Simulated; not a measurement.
# PrBi3, PBE +U: a self-consistent calculation at fixed positions

Program: an electronic-structure code (development build), plane waves with its own PAW datasets. The cell is a known structure type with other elements put in, then strained and with its atoms displaced. It was generated, and needn't be a real material.

## Input

Lengths are in Å, energies in eV and positions fractional. Keys for the starting density, mixing and convergence are left out.

```yaml
crystal:
  lattice:
    - [4.857789, 0.002982, -0.001841]
    - [0.002982, 4.848715, 0.00875]
    - [-0.001841, 0.00875, 4.84715]
  atoms:
    - { symbol: Pr, position: [0.989129, 0.968262, 0.011212], spin: 2.0 }
    - { symbol: Bi, position: [0.000722, 0.488317, 0.505979] }
    - { symbol: Bi, position: [0.471857, 0.992822, 0.488934] }
    - { symbol: Bi, position: [0.483854, 0.488184, 0.985418] }
kpoints:
  mp_grid: { grid: [4, 4, 4], shift: [0.5, 0.5, 0.5] }
magnetization:
  spin_polarized: true
scf:
  occupations: { method: fermi_dirac }
hamiltonian:
  pseudopotentials: { kind: paw }
  xc: pbe
  hubbard:
    projectors: all-electron-ortho-atomic
    sites: [{ species: Pr, l: f, u_eff: 6.42 }]
basis:
  ecutwfc: 420
```

## Result

- Free energy: -44125.1763 eV per cell, -11031.2941 eV per atom (its zero depends on the PAW datasets)
- Energy extrapolated to zero smearing: -44125.1671 eV per cell
- Valence electrons: 58
- k-points at the start of the run: 32
- Spin: collinear
- Total spin moment of the cell: about 2.0 μB

Electrons near each atom are the smooth valence density's integral over a sphere (radii in Å: Pr 1.40, Bi 1.40). The spheres may overlap, only waves up to 11 Å⁻¹ are summed, and the values aren't ionic charges. The spin moments are the program's own, from other spheres that don't overlap.

| Atom | Electrons | Spin moment, μB |
|---|---|---|
| Pr 1 | 10.38 | 2.03 |
| Bi 2 | 12.89 | -0.01 |
| Bi 3 | 12.89 | -0.01 |
| Bi 4 | 12.89 | -0.01 |

Eigenvalues of the Hubbard occupation matrices (spin up; spin down):

- Pr 1 4f: 0.01 0.01 0.01 0.01 0.01 1.00 1.00; 0.00 0.00 0.00 0.00 0.01 0.01 0.01

Long-wave Fourier components of the smooth valence density, as its integral over the cell times exp(-iG·r), in electrons:

| h k l | d, Å | Re | Im |
|---|---|---|---|
| 1 0 0 | 4.858 | -2.20 | -2.61 |
| 0 1 0 | 4.849 | -2.55 | 0.63 |
| 0 0 1 | 4.847 | -2.45 | 0.03 |
| 0 1 1 | 3.434 | -2.38 | -1.35 |
| 1 1 0 | 3.434 | -2.63 | 0.70 |
| 1 0 -1 | 3.433 | -2.61 | 1.48 |
| 1 0 1 | 3.430 | -2.59 | 0.80 |
| 1 -1 0 | 3.430 | -2.45 | -1.12 |
| 0 1 -1 | 3.422 | -2.79 | 3.13 |
| 1 1 1 | 2.805 | 26.2 | 5.23 |
| 1 -1 -1 | 2.804 | 26.8 | -0.62 |
| 1 1 -1 | 2.799 | 26.4 | 4.15 |
| 1 -1 1 | 2.796 | 26.4 | 0.46 |
| 2 0 0 | 2.429 | 21.4 | 3.76 |

This state isn't known to be the ground state. An open f shell has many self-consistent states, and a run often ends in a higher one.
